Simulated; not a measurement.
# Cs2La2Zn2Te6, r2SCAN: a self-consistent calculation at fixed positions

Program: an electronic-structure code (development build), plane waves with its own PAW datasets. The cell matches entry 4312028 of the Crystallography Open Database, at 0.982 times its volume per atom.

## Input

Lengths are in Å, energies in eV and positions fractional. Keys for the starting density, mixing and convergence are left out.

```yaml
crystal:
  lattice:
    - [2.25434627, 8.25939321, 0.0]
    - [2.25434627, -8.25939321, 0.0]
    - [0.0, 0.0, -12.01158471]
  atoms:
    - { symbol: Cs, position: [0.74199, 0.25801, 0.75] }
    - { symbol: Cs, position: [0.25801, 0.74199, 0.25] }
    - { symbol: La, position: [0.0, 0.0, 0.0] }
    - { symbol: La, position: [0.0, 0.0, 0.5] }
    - { symbol: Zn, position: [0.45906, 0.54094, 0.75] }
    - { symbol: Zn, position: [0.54094, 0.45906, 0.25] }
    - { symbol: Te, position: [0.37257, 0.62743, 0.93407] }
    - { symbol: Te, position: [0.62743, 0.37257, 0.43407] }
    - { symbol: Te, position: [0.62743, 0.37257, 0.06593] }
    - { symbol: Te, position: [0.37257, 0.62743, 0.56593] }
    - { symbol: Te, position: [0.05849, 0.94151, 0.75] }
    - { symbol: Te, position: [0.94151, 0.05849, 0.25] }
kpoints:
  mp_grid: { grid: [4, 4, 2], shift: [0.5, 0.5, 0.5] }
magnetization:
  spin_polarized: false
scf:
  occupations: { method: cold, width: 0.0512 }
  lower_state_search: "off"
hamiltonian:
  pseudopotentials: { kind: paw }
  xc: r2scan
basis:
  ecutwfc: 500
```

## Result

- Free energy: -72537.8424 eV per cell, -6044.8202 eV per atom (its zero depends on the PAW datasets)
- Energy extrapolated to zero smearing: -72537.8424 eV per cell
- Valence electrons: 160
- k-points at the start of the run: 6
- Spin: not polarised

Electrons near each atom are the smooth valence density's integral over a sphere (radii in Å: Cs 1.40, La 1.40, Zn 1.40, Te 1.40). The spheres may overlap, only waves up to 11 Å⁻¹ are summed, and the values aren't ionic charges.

| Atom | Electrons |
|---|---|
| Cs 1 | 6.69 |
| Cs 2 | 6.69 |
| La 3 | 8.16 |
| La 4 | 8.16 |
| Zn 5 | 11.17 |
| Zn 6 | 11.17 |
| Te 7 | 14.23 |
| Te 8 | 14.23 |
| Te 9 | 14.23 |
| Te 10 | 14.23 |
| Te 11 | 14.24 |
| Te 12 | 14.24 |

Long-wave Fourier components of the smooth valence density, as its integral over the cell times exp(-iG·r), in electrons:

| h k l | d, Å | Re | Im |
|---|---|---|---|
| 1 -1 0 | 8.259 | 43.3 | 0.00 |
| 1 -1 1 | 6.806 | -13.3 | 0.00 |
| 1 -1 -1 | 6.806 | 13.3 | 0.00 |
| 0 0 2 | 6.006 | -8.43 | 0.00 |
| 1 -1 2 | 4.857 | -12.6 | 0.00 |
| 1 -1 -2 | 4.857 | -12.6 | 0.00 |
| 0 1 0 | 4.350 | -18.1 | 0.00 |
| 1 0 0 | 4.350 | -18.1 | 0.00 |
| 2 -2 0 | 4.130 | -13.6 | 0.00 |
| 0 1 1 | 4.090 | -17.5 | 0.00 |
| 0 1 -1 | 4.090 | 17.5 | 0.00 |
| 1 0 1 | 4.090 | 17.5 | 0.00 |
| 1 0 -1 | 4.090 | -17.5 | 0.00 |
| 2 -2 1 | 3.905 | 5.92 | 0.00 |

This state isn't known to be the ground state.
